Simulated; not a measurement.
# P2Pt2Eu, PBE: a self-consistent calculation at fixed positions

Program: an electronic-structure code (development build), plane waves with its own PAW datasets. The cell is a known structure type with other elements put in, at an estimated volume. It was generated, and needn't be a real material.

## Input

Lengths are in Å, energies in eV and positions fractional. Keys for the starting density, mixing and convergence are left out.

```yaml
crystal:
  lattice:
    - [0.0, 4.104397, 0.0]
    - [4.104397, 0.0, 0.0]
    - [2.052198, 2.052198, -4.934552]
  atoms:
    - { symbol: P, position: [0.3748, 0.3748, 0.2504] }
    - { symbol: P, position: [0.6252, 0.6252, 0.7496] }
    - { symbol: Pt, position: [0.75, 0.25, 0.5] }
    - { symbol: Pt, position: [0.25, 0.75, 0.5] }
    - { symbol: Eu, position: [0.0, 0.0, 0.0] }
kpoints:
  mp_grid: { grid: [5, 5, 4], shift: [0.0, 0.0, 0.5] }
magnetization:
  spin_polarized: false
scf:
  occupations: { method: fermi_dirac }
  lower_state_search: "off"
hamiltonian:
  pseudopotentials: { kind: paw }
  xc: pbe
basis:
  ecutwfc: 420
```

## Result

- Free energy: -35321.2508 eV per cell, -7064.2502 eV per atom (its zero depends on the PAW datasets)
- Energy extrapolated to zero smearing: -35320.8331 eV per cell
- Valence electrons: 63
- k-points at the start of the run: 30
- Spin: not polarised

Electrons near each atom are the smooth valence density's integral over a sphere (radii in Å: P 1.39, Pt 1.40, Eu 1.40). The spheres may overlap, only waves up to 11 Å⁻¹ are summed, and the values aren't ionic charges.

| Atom | Electrons |
|---|---|
| P 1 | 5.08 |
| P 2 | 5.08 |
| Pt 3 | 17.37 |
| Pt 4 | 17.37 |
| Eu 5 | 14.81 |

Long-wave Fourier components of the smooth valence density, as the integral over the cell of the density times exp(-iG·r), in electrons:

| h k l | d, Å | Re | Im |
|---|---|---|---|
| 0 0 1 | 4.935 | -16.2 | 0.00 |
| 0 1 1 | 3.790 | 7.85 | 0.00 |
| 1 0 1 | 3.790 | 7.85 | 0.00 |
| 0 1 0 | 3.790 | 7.85 | 0.00 |
| 1 0 0 | 3.790 | 7.85 | 0.00 |
| 1 1 1 | 2.902 | -8.57 | 0.00 |
| 1 -1 0 | 2.902 | -8.57 | 0.00 |
| 0 1 2 | 2.567 | 9.82 | 0.00 |
| 1 0 2 | 2.567 | 9.82 | 0.00 |
| 0 1 -1 | 2.567 | 9.82 | 0.00 |
| 1 0 -1 | 2.567 | 9.82 | 0.00 |
| 1 1 2 | 2.502 | 25.8 | 0.00 |
| 1 1 0 | 2.502 | 25.8 | 0.00 |
| 1 -1 1 | 2.502 | 25.8 | 0.00 |

This state isn't known to be the ground state. Spin polarisation was switched off, and a magnetic state may lie much lower.
